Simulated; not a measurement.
# Li4Tl2Mg2, PBEsol: a self-consistent calculation at fixed positions

Program: an electronic-structure code (development build), plane waves with its own PAW datasets. The cell is strained, with displaced atoms. It was generated, and needn't be a real material.

## Input

Lengths are in Å, energies in eV and positions fractional. Keys for the starting density, mixing and convergence are left out.

```yaml
crystal:
  lattice:
    - [-3.476054, 0.055767, 3.436645]
    - [3.66272, 0.152963, 3.623311]
    - [0.097196, 6.759303, 0.20873]
  atoms:
    - { symbol: Li, position: [0.02744, 0.511728, 0.256463] }
    - { symbol: Li, position: [0.50723, 0.986486, 0.766691] }
    - { symbol: Li, position: [0.987864, 0.510681, 0.751313] }
    - { symbol: Li, position: [0.478094, 0.006699, 0.252691] }
    - { symbol: Tl, position: [0.025413, 0.015881, 0.503092] }
    - { symbol: Tl, position: [0.502376, 0.510543, 0.980953] }
    - { symbol: Mg, position: [0.018205, 0.013278, 0.997794] }
    - { symbol: Mg, position: [0.520488, 0.50822, 0.50135] }
kpoints:
  mp_grid: { grid: [4, 4, 3], shift: [0.0, 0.0, 0.5] }
magnetization:
  spin_polarized: false
scf:
  occupations: { method: fermi_dirac, width: 0.0183 }
  lower_state_search: "off"
hamiltonian:
  pseudopotentials: { kind: paw }
  xc: pbesol
basis:
  ecutwfc: 420
```

## Result

- Free energy: -27228.8471 eV per cell, -3403.6059 eV per atom (its zero depends on the PAW datasets)
- Energy extrapolated to zero smearing: -27228.8454 eV per cell
- Valence electrons: 58
- k-points at the start of the run: 26
- Spin: not polarised

Electrons near each atom are the smooth valence density's integral over a sphere (radii in Å: Li 1.40, Tl 1.40, Mg 1.40). The spheres may overlap, only waves up to 11 Å⁻¹ are summed, and the values aren't ionic charges.

| Atom | Electrons |
|---|---|
| Li 1 | 2.59 |
| Li 2 | 2.65 |
| Li 3 | 2.64 |
| Li 4 | 2.61 |
| Tl 5 | 11.31 |
| Tl 6 | 11.32 |
| Mg 7 | 8.78 |
| Mg 8 | 8.77 |

Long-wave Fourier components of the smooth valence density, as its integral over the cell times exp(-iG·r), in electrons:

| h k l | d, Å | Re | Im |
|---|---|---|---|
| 0 0 1 | 6.748 | 0.07 | 1.77 |
| 0 1 0 | 5.144 | -0.05 | -0.17 |
| 1 0 0 | 4.887 | -0.13 | -1.78 |
| 0 1 1 | 4.219 | -2.36 | -0.44 |
| 1 0 1 | 4.003 | -3.16 | -1.17 |
| 0 1 -1 | 3.974 | -1.33 | 1.28 |
| 1 0 -1 | 3.914 | -1.14 | 0.46 |
| 1 -1 0 | 3.565 | 23.4 | -1.09 |
| 1 1 0 | 3.522 | 22.7 | -5.39 |
| 0 0 2 | 3.374 | 22.3 | 2.29 |
| 1 1 1 | 3.201 | 0.56 | 2.25 |
| 1 -1 -1 | 3.186 | 0.02 | -0.01 |
| 1 -1 1 | 3.119 | -0.29 | 2.29 |
| 1 1 -1 | 3.049 | -0.47 | 0.02 |

This state isn't known to be the ground state.
